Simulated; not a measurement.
# O2Li5SFe, r2SCAN +U: a self-consistent calculation at fixed positions

Program: an electronic-structure code (development build), plane waves with its own PAW datasets. The cell is a known structure type with other elements put in, at an estimated volume. It was generated, and needn't be a real material.

## Input

Lengths are in Å, energies in eV and positions fractional. Keys for the starting density, mixing and convergence are left out.

```yaml
crystal:
  lattice:
    - [4.02484138, 0.0, 0.0]
    - [0.0, 4.02484138, 0.0]
    - [0.0, 0.0, 7.15159449]
  atoms:
    - { symbol: O, position: [0.0, 0.0, 0.2191] }
    - { symbol: O, position: [0.0, 0.0, 0.7809] }
    - { symbol: Li, position: [0.0, 0.5, 0.2575] }
    - { symbol: Li, position: [0.5, 0.0, 0.2575] }
    - { symbol: Li, position: [0.0, 0.5, 0.7425] }
    - { symbol: Li, position: [0.5, 0.0, 0.7425] }
    - { symbol: S, position: [0.5, 0.5, 0.5] }
    - { symbol: Li, position: [0.0, 0.0, 0.5] }
    - { symbol: Fe, position: [0.0, 0.0, 0.0], spin: 4.0 }
kpoints:
  mp_grid: { grid: [5, 5, 3], shift: [0.5, 0.5, 0.0] }
magnetization:
  spin_polarized: true
scf:
  occupations: { method: fermi_dirac, width: 0.043 }
hamiltonian:
  pseudopotentials: { kind: paw }
  xc: r2scan
  hubbard:
    projectors: all-electron-ortho-atomic
    sites: [{ species: Fe, l: d, u_eff: 6.78 }]
basis:
  ecutwfc: 500
```

## Result

- Free energy: -7558.7764 eV per cell, -839.8640 eV per atom (its zero depends on the PAW datasets)
- Energy extrapolated to zero smearing: -7558.7763 eV per cell
- Valence electrons: 49
- k-points at the start of the run: 38 (the crystal's symmetry wasn't imposed)
- Spin: collinear
- Total spin moment of the cell: about 3.0 μB

Electrons near each atom are the smooth valence density's integral over a sphere (radii in Å: O 0.95, Li 1.40, S 1.32, Fe 1.40). The spheres may overlap, only waves up to 11 Å⁻¹ are summed, and the values aren't ionic charges. The spin moments are the program's own, from other spheres that don't overlap.

| Atom | Electrons | Spin moment, μB |
|---|---|---|
| O 1 | 5.99 | 0.05 |
| O 2 | 5.99 | 0.05 |
| Li 3 | 3.04 | 0.00 |
| Li 4 | 3.04 | 0.00 |
| Li 5 | 3.04 | 0.00 |
| Li 6 | 3.04 | 0.00 |
| S 7 | 5.37 | 0.00 |
| Li 8 | 3.06 | 0.00 |
| Fe 9 | 17.99 | 2.31 |

Eigenvalues of the Hubbard occupation matrices (spin up; spin down):

- Fe 9 3d: 0.73 0.99 0.99 0.99 1.00; 0.00 0.12 0.12 0.55 0.97

Long-wave Fourier components of the smooth valence density, as its integral over the cell times exp(-iG·r), in electrons:

| h k l | d, Å | Re | Im |
|---|---|---|---|
| 0 0 1 | 7.152 | 8.67 | 0.00 |
| 0 1 0 | 4.025 | 21.7 | 0.00 |
| 1 0 0 | 4.025 | 21.7 | 0.00 |
| 0 0 2 | 3.576 | 0.64 | 0.00 |
| 0 1 1 | 3.507 | 15.6 | 0.00 |
| 0 1 -1 | 3.507 | 15.6 | 0.00 |
| 1 0 1 | 3.507 | 15.6 | 0.00 |
| 1 0 -1 | 3.507 | 15.6 | 0.00 |
| 1 1 0 | 2.846 | 16.8 | 0.00 |
| 1 -1 0 | 2.846 | 16.8 | 0.00 |
| 0 1 2 | 2.673 | 2.40 | 0.00 |
| 0 1 -2 | 2.673 | 2.40 | 0.00 |
| 1 0 2 | 2.673 | 2.40 | 0.00 |
| 1 0 -2 | 2.673 | 2.40 | 0.00 |

This state isn't known to be the ground state.
